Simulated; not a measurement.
# Rb2BrCl6, r2SCAN: a self-consistent calculation at fixed positions

Program: an electronic-structure code (development build), plane waves with its own PAW datasets. The cell is a known structure type with other elements put in, at an estimated volume. It was generated, and needn't be a real material.

## Input

Lengths are in Å, energies in eV and positions fractional. Keys for the starting density, mixing and convergence are left out.

```yaml
crystal:
  lattice:
    - [0.0, 5.141543, 5.141543]
    - [5.141543, 0.0, 5.141543]
    - [5.141543, 5.141543, 0.0]
  atoms:
    - { symbol: Rb, position: [0.25, 0.25, 0.25] }
    - { symbol: Rb, position: [0.75, 0.75, 0.75] }
    - { symbol: Br, position: [0.0, 0.0, 0.0] }
    - { symbol: Cl, position: [0.76, 0.24, 0.24] }
    - { symbol: Cl, position: [0.24, 0.76, 0.24] }
    - { symbol: Cl, position: [0.24, 0.76, 0.76] }
    - { symbol: Cl, position: [0.76, 0.24, 0.76] }
    - { symbol: Cl, position: [0.24, 0.24, 0.76] }
    - { symbol: Cl, position: [0.76, 0.76, 0.24] }
kpoints:
  mp_grid: { grid: [3, 3, 3], shift: [0.0, 0.0, 0.0] }
magnetization:
  spin_polarized: false
scf:
  occupations: { method: fermi_dirac }
  lower_state_search: "off"
hamiltonian:
  pseudopotentials: { kind: paw }
  xc: r2scan
basis:
  ecutwfc: 500
```

## Result

- Free energy: -15858.0796 eV per cell, -1762.0088 eV per atom (its zero depends on the PAW datasets)
- Energy extrapolated to zero smearing: -15858.0110 eV per cell
- Valence electrons: 67
- k-points at the start of the run: 4
- Spin: not polarised

Electrons near each atom are the smooth valence density's integral over a sphere (radii in Å: Rb 1.40, Br 1.40, Cl 1.28). The spheres may overlap, only waves up to 11 Å⁻¹ are summed, and the values aren't ionic charges.

| Atom | Electrons |
|---|---|
| Rb 1 | 7.43 |
| Rb 2 | 7.43 |
| Br 3 | 5.94 |
| Cl 4 | 6.13 |
| Cl 5 | 6.13 |
| Cl 6 | 6.13 |
| Cl 7 | 6.13 |
| Cl 8 | 6.13 |
| Cl 9 | 6.13 |

Long-wave Fourier components of the smooth valence density, as its integral over the cell times exp(-iG·r), in electrons:

| h k l | d, Å | Re | Im |
|---|---|---|---|
| 0 0 1 | 5.937 | 7.49 | 0.00 |
| 0 1 0 | 5.937 | 7.49 | 0.00 |
| 1 0 0 | 5.937 | 7.49 | 0.00 |
| 1 1 1 | 5.937 | 7.49 | 0.00 |
| 0 1 1 | 5.141 | 2.91 | 0.00 |
| 1 0 1 | 5.141 | 2.91 | 0.00 |
| 1 1 0 | 5.141 | 2.91 | 0.00 |
| 1 2 1 | 3.636 | 4.99 | 0.00 |
| 2 1 1 | 3.636 | 4.99 | 0.00 |
| 0 1 -1 | 3.636 | 4.99 | 0.00 |
| 1 0 -1 | 3.636 | 4.99 | 0.00 |
| 1 1 2 | 3.636 | 4.99 | 0.00 |
| 1 -1 0 | 3.636 | 4.99 | 0.00 |
| 0 1 2 | 3.100 | 2.27 | 0.00 |

This state isn't known to be the ground state.
